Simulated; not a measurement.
# NbCrSe2, r2SCAN +U: a self-consistent calculation at fixed positions

Program: an electronic-structure code (development build), plane waves with its own PAW datasets. The cell is a known structure type with other elements put in, then strained and with its atoms displaced. It was generated, and needn't be a real material.

## Input

Lengths are in Å, energies in eV and positions fractional. Keys for the starting density, mixing and convergence are left out.

```yaml
crystal:
  lattice:
    - [1.838962, 3.134228, -0.02071]
    - [-1.830107, 3.129115, -0.009296]
    - [-1.856508, 1.005739, 7.441631]
  atoms:
    - { symbol: Nb, position: [0.888234, 0.268212, 0.49643] }
    - { symbol: Cr, position: [0.348236, 0.31089, 0.972611] }
    - { symbol: Se, position: [0.910049, 0.036409, 0.781679] }
    - { symbol: Se, position: [0.750252, 0.600915, 0.148647] }
kpoints:
  mp_grid: { grid: [6, 6, 3], shift: [0.0, 0.0, 0.0] }
magnetization:
  spin_polarized: true
scf:
  occupations: { method: cold, width: 0.0417 }
hamiltonian:
  pseudopotentials: { kind: paw }
  xc: r2scan
  hubbard:
    projectors: all-electron-ortho-atomic
    sites:
      - { species: Cr, l: d, u_eff: 6.46 }
      - { species: Nb, l: d, u_eff: 3.92 }
    double_counting: amf
basis:
  ecutwfc: 500
```

## Result

- Free energy: -18906.8790 eV per cell, -4726.7198 eV per atom (its zero depends on the PAW datasets)
- Energy extrapolated to zero smearing: -18906.8791 eV per cell
- Valence electrons: 59
- k-points at the start of the run: 56
- Spin: collinear
- Total spin moment of the cell: about -0.1 μB

Electrons near each atom are the smooth valence density's integral over a sphere (radii in Å: Nb 1.40, Cr 1.40, Se 1.40). The spheres may overlap, only waves up to 11 Å⁻¹ are summed, and the values aren't ionic charges. The spin moments are the program's own, from other spheres that don't overlap.

| Atom | Electrons | Spin moment, μB |
|---|---|---|
| Nb 1 | 11.33 | 0.00 |
| Cr 2 | 13.40 | -0.01 |
| Se 3 | 15.70 | 0.00 |
| Se 4 | 15.41 | -0.02 |

Long-wave Fourier components of the smooth valence density, as its integral over the cell times exp(-iG·r), in electrons:

| h k l | d, Å | Re | Im |
|---|---|---|---|
| 0 0 1 | 7.441 | 13.1 | 4.55 |
| 0 0 2 | 3.720 | 3.15 | -3.29 |
| 1 0 0 | 3.134 | 9.29 | 14.0 |
| 0 1 1 | 3.131 | 3.29 | 19.1 |
| 1 1 0 | 3.105 | 2.61 | -3.00 |
| 1 0 -1 | 3.057 | -13.3 | -12.4 |
| 0 1 0 | 3.042 | -2.45 | -11.5 |
| 1 1 1 | 3.008 | -22.7 | 23.3 |
| 0 1 2 | 2.752 | -0.90 | -2.76 |
| 1 0 1 | 2.744 | -3.78 | 3.75 |
| 1 1 -1 | 2.742 | 1.54 | -5.49 |
| 1 0 -2 | 2.597 | -17.6 | -12.3 |
| 0 1 -1 | 2.580 | -13.4 | -14.3 |
| 1 1 2 | 2.552 | -18.9 | 9.06 |

This state isn't known to be the ground state.
